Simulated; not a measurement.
# W2O4, a composed functional: a self-consistent calculation at fixed positions

Program: an electronic-structure code (development build), plane waves with its own PAW datasets. The cell matches entry 5910153 of the Crystallography Open Database, at 1.042 times its volume per atom.

## Input

Lengths are in Å, energies in eV and positions fractional. Keys for the starting density, mixing and convergence are left out.

```yaml
crystal:
  lattice:
    - [4.92691168, 0.0, 0.0]
    - [0.0, 4.92691168, 0.0]
    - [0.0, 0.0, 2.8081369]
  atoms:
    - { symbol: W, position: [0.0, 0.0, 0.0], spin: 1.0 }
    - { symbol: W, position: [0.5, 0.5, 0.5], spin: -1.0 }
    - { symbol: O, position: [0.3, 0.3, 0.0], spin: 0.0 }
    - { symbol: O, position: [0.2, 0.8, 0.5], spin: 0.0 }
    - { symbol: O, position: [0.7, 0.7, 0.0], spin: 0.0 }
    - { symbol: O, position: [0.8, 0.2, 0.5], spin: 0.0 }
kpoints:
  mp_grid: { grid: [4, 4, 6], shift: [0, 0, 0] }
magnetization:
  spin_polarized: true
scf:
  occupations: { method: gaussian, width: 0.0185 }
hamiltonian:
  pseudopotentials: { kind: paw }
  xc:
    exchange: pbe
    correlation: pbe
    exx: [{ coeff: 0.299, omega: 0.938 }, { coeff: 0.121 }]
basis:
  ecutwfc: 420
```

## Result

- Free energy: -23037.5734 eV per cell, -3839.5956 eV per atom (its zero depends on the PAW datasets)
- Energy extrapolated to zero smearing: -23037.5734 eV per cell
- Valence electrons: 52
- k-points at the start of the run: 28
- Spin: collinear
- Total spin moment of the cell: about 0.1 μB

Electrons near each atom are the smooth valence density's integral over a sphere (radii in Å: W 1.40, O 0.95). The spheres may overlap, only waves up to 11 Å⁻¹ are summed, and the values aren't ionic charges. The spin moments are the program's own, from other spheres that don't overlap.

| Atom | Electrons | Spin moment, μB |
|---|---|---|
| W 1 | 13.04 | 0.18 |
| W 2 | 13.03 | -0.15 |
| O 3 | 5.86 | -0.01 |
| O 4 | 5.86 | 0.02 |
| O 5 | 5.86 | -0.01 |
| O 6 | 5.86 | 0.02 |

Long-wave Fourier components of the smooth valence density, as its integral over the cell times exp(-iG·r), in electrons:

| h k l | d, Å | Re | Im |
|---|---|---|---|
| 1 1 0 | 3.484 | 18.5 | 0.00 |
| 1 -1 0 | 3.484 | 18.5 | 0.00 |
| 0 2 0 | 2.463 | -1.10 | 0.00 |
| 2 0 0 | 2.463 | -1.10 | 0.00 |
| 0 1 1 | 2.440 | 6.31 | 0.00 |
| 0 1 -1 | 2.440 | 6.31 | 0.00 |
| 1 0 1 | 2.440 | 6.31 | 0.00 |
| 1 0 -1 | 2.440 | 6.31 | 0.00 |
| 1 2 0 | 2.203 | 7.81 | 0.00 |
| 1 -2 0 | 2.203 | -7.81 | 0.00 |
| 2 1 0 | 2.203 | 7.81 | 0.00 |
| 2 -1 0 | 2.203 | -7.81 | 0.00 |
| 1 1 1 | 2.186 | -12.2 | 0.00 |
| 1 1 -1 | 2.186 | -12.2 | 0.00 |

This state isn't known to be the ground state.
